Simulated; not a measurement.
# Ca4Cd2In2, PBEsol: a self-consistent calculation at fixed positions

Program: an electronic-structure code (development build), plane waves with its own PAW datasets. The cell is a known structure type with other elements put in, then strained and with its atoms displaced. It was generated, and needn't be a real material.

## Input

Lengths are in Å, energies in eV and positions fractional. Keys for the starting density, mixing and convergence are left out.

```yaml
crystal:
  lattice:
    - [5.127023, -0.000593, -0.228668]
    - [-2.564025, 4.479195, 0.155893]
    - [-0.463339, 0.097236, 10.312966]
  atoms:
    - { symbol: Ca, position: [0.327645, 0.646063, 0.428623] }
    - { symbol: Ca, position: [0.647321, 0.312324, 0.921862] }
    - { symbol: Ca, position: [0.377788, 0.652098, 0.073176] }
    - { symbol: Ca, position: [0.618992, 0.264861, 0.569569] }
    - { symbol: Cd, position: [0.024038, 0.992012, 0.263955] }
    - { symbol: Cd, position: [0.041801, 0.014412, 0.754012] }
    - { symbol: In, position: [0.292683, 0.658231, 0.678887] }
    - { symbol: In, position: [0.722277, 0.322776, 0.245229] }
kpoints:
  mp_grid: { grid: [4, 4, 2], shift: [0.0, 0.0, 0.0] }
magnetization:
  spin_polarized: false
scf:
  occupations: { method: fermi_dirac }
  lower_state_search: "off"
hamiltonian:
  pseudopotentials: { kind: paw }
  xc: pbesol
basis:
  ecutwfc: 420
```

## Result

- Free energy: -34594.4485 eV per cell, -4324.3061 eV per atom (its zero depends on the PAW datasets)
- Energy extrapolated to zero smearing: -34594.3805 eV per cell
- Valence electrons: 106
- k-points at the start of the run: 20
- Spin: not polarised

Electrons near each atom are the smooth valence density's integral over a sphere (radii in Å: Ca 1.40, Cd 1.40, In 1.40). The spheres may overlap, only waves up to 11 Å⁻¹ are summed, and the values aren't ionic charges.

| Atom | Electrons |
|---|---|
| Ca 1 | 8.57 |
| Ca 2 | 8.40 |
| Ca 3 | 8.39 |
| Ca 4 | 8.49 |
| Cd 5 | 18.72 |
| Cd 6 | 18.71 |
| In 7 | 11.62 |
| In 8 | 11.52 |

Long-wave Fourier components of the smooth valence density, as its integral over the cell times exp(-iG·r), in electrons:

| h k l | d, Å | Re | Im |
|---|---|---|---|
| 0 0 1 | 10.281 | -6.46 | -0.97 |
| 0 0 2 | 5.140 | -32.5 | -4.69 |
| 0 1 0 | 4.478 | 11.1 | -3.49 |
| 1 0 0 | 4.441 | 9.60 | -7.28 |
| 1 -1 0 | 4.438 | 5.52 | -2.81 |
| 1 -1 -1 | 4.209 | 5.75 | -3.39 |
| 1 0 -1 | 4.183 | -10.7 | 7.76 |
| 0 1 1 | 4.134 | -3.09 | -1.51 |
| 0 1 -1 | 4.078 | 2.36 | -4.80 |
| 1 0 1 | 3.979 | 9.36 | 4.68 |
| 1 -1 1 | 3.951 | 2.32 | -2.46 |
| 1 -1 -2 | 3.513 | -31.2 | 0.43 |
| 1 0 -2 | 3.481 | -29.8 | -4.69 |
| 0 0 3 | 3.427 | 8.90 | 6.09 |

This state isn't known to be the ground state.
